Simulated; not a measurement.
# Ba2Au2Sb2, r2SCAN: a self-consistent calculation at fixed positions

Program: an electronic-structure code (development build), plane waves with its own PAW datasets. The cell is strained, with displaced atoms. It was generated, and needn't be a real material.

## Input

Lengths are in Å, energies in eV and positions fractional. Keys for the starting density, mixing and convergence are left out.

```yaml
crystal:
  lattice:
    - [2.398406, 4.05283, -0.015955]
    - [-2.364581, 4.033301, 0.012272]
    - [-0.055356, -0.004171, 9.231306]
  atoms:
    - { symbol: Ba, position: [0.985102, 0.927707, 0.983712] }
    - { symbol: Ba, position: [0.999533, 0.016527, 0.464106] }
    - { symbol: Au, position: [0.335461, 0.3831, 0.232084] }
    - { symbol: Au, position: [0.60469, 0.679339, 0.743515] }
    - { symbol: Sb, position: [0.401487, 0.271467, 0.748127] }
    - { symbol: Sb, position: [0.713207, 0.77911, 0.262453] }
kpoints:
  mp_grid: { grid: [5, 5, 2], shift: [0.0, 0.0, 0.0] }
magnetization:
  spin_polarized: false
scf:
  occupations: { method: fermi_dirac, width: 0.1472 }
  lower_state_search: "off"
hamiltonian:
  pseudopotentials: { kind: paw }
  xc: r2scan
basis:
  ecutwfc: 500
```

## Result

- Free energy: -51257.9506 eV per cell, -8542.9918 eV per atom (its zero depends on the PAW datasets)
- Energy extrapolated to zero smearing: -51257.9235 eV per cell
- Valence electrons: 88
- k-points at the start of the run: 26
- Spin: not polarised

Electrons near each atom are the smooth valence density's integral over a sphere (radii in Å: Ba 1.40, Au 1.40, Sb 1.40). The spheres may overlap, only waves up to 11 Å⁻¹ are summed, and the values aren't ionic charges.

| Atom | Electrons |
|---|---|
| Ba 1 | 7.41 |
| Ba 2 | 7.44 |
| Au 3 | 18.02 |
| Au 4 | 18.06 |
| Sb 5 | 13.40 |
| Sb 6 | 13.46 |

Long-wave Fourier components of the smooth valence density, as the integral over the cell of the density times exp(-iG·r), in electrons:

| h k l | d, Å | Re | Im |
|---|---|---|---|
| 0 0 1 | 9.231 | 0.19 | -0.89 |
| 0 0 2 | 4.615 | -42.4 | 0.74 |
| 1 0 0 | 4.119 | -19.9 | 1.28 |
| 0 1 0 | 4.089 | -6.42 | 5.13 |
| 1 1 0 | 4.043 | -12.3 | 11.5 |
| 1 0 -1 | 3.776 | 3.96 | 8.66 |
| 0 1 1 | 3.752 | -2.64 | 0.65 |
| 1 0 1 | 3.746 | -3.95 | -12.6 |
| 0 1 -1 | 3.725 | -0.18 | 0.01 |
| 1 1 -1 | 3.704 | -16.5 | 0.29 |
| 1 1 1 | 3.702 | 16.8 | 9.55 |
| 1 0 -2 | 3.090 | 34.9 | -4.65 |
| 0 0 3 | 3.077 | 0.47 | -1.97 |
| 0 1 2 | 3.076 | 17.1 | 3.29 |

This state isn't known to be the ground state.
